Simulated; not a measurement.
# ZrInAu2, LDA: a self-consistent calculation at fixed positions

Program: an electronic-structure code (development build), plane waves with its own PAW datasets. The cell is disordered. It was generated, and needn't be a real material.

## Input

Lengths are in Å, energies in eV and positions fractional. Keys for the starting density, mixing and convergence are left out.

```yaml
crystal:
  lattice:
    - [4.177074, 0.667718, 0.165285]
    - [0.503165, 4.288139, -0.655868]
    - [-0.964383, 0.821627, 4.645021]
  atoms:
    - { symbol: Zr, position: [0.636889, 0.487834, 0.782218] }
    - { symbol: In, position: [0.110948, 0.922534, 0.979713] }
    - { symbol: Au, position: [0.167818, 0.187838, 0.481155] }
    - { symbol: Au, position: [0.694542, 0.825579, 0.299347] }
kpoints:
  mp_grid: { grid: [5, 4, 4], shift: [0.0, 0.5, 0.0] }
magnetization:
  spin_polarized: false
scf:
  occupations: { method: fermi_dirac, width: 0.012 }
  lower_state_search: "off"
hamiltonian:
  pseudopotentials: { kind: paw }
  xc: lda
basis:
  ecutwfc: 420
```

## Result

- Free energy: -35264.5100 eV per cell, -8816.1275 eV per atom (its zero depends on the PAW datasets)
- Energy extrapolated to zero smearing: -35264.5092 eV per cell
- Valence electrons: 63
- k-points at the start of the run: 40
- Spin: not polarised

Electrons near each atom are the smooth valence density's integral over a sphere (radii in Å: Zr 1.40, In 1.40, Au 1.40). The spheres may overlap, only waves up to 11 Å⁻¹ are summed, and the values aren't ionic charges.

| Atom | Electrons |
|---|---|
| Zr 1 | 9.95 |
| In 2 | 11.84 |
| Au 3 | 17.98 |
| Au 4 | 18.01 |

Long-wave Fourier components of the smooth valence density, as its integral over the cell times exp(-iG·r), in electrons:

| h k l | d, Å | Re | Im |
|---|---|---|---|
| 0 0 1 | 4.769 | -8.28 | -6.77 |
| 0 1 0 | 4.211 | 12.8 | 3.37 |
| 1 0 0 | 4.046 | 4.33 | 0.88 |
| 1 1 0 | 3.402 | -7.91 | -15.1 |
| 1 0 -1 | 3.319 | -5.41 | 3.04 |
| 0 1 1 | 3.215 | 8.52 | 0.51 |
| 0 1 -1 | 3.101 | -9.46 | 22.1 |
| 1 0 1 | 2.895 | 5.88 | 2.95 |
| 1 1 -1 | 2.891 | 13.8 | -10.2 |
| 1 1 1 | 2.663 | 20.7 | 20.5 |
| 1 -1 0 | 2.594 | 22.2 | -1.20 |
| 1 -1 -1 | 2.393 | -18.8 | -5.05 |
| 0 0 2 | 2.384 | 3.15 | 10.6 |
| 1 0 -2 | 2.190 | 15.4 | -18.3 |

This state isn't known to be the ground state.
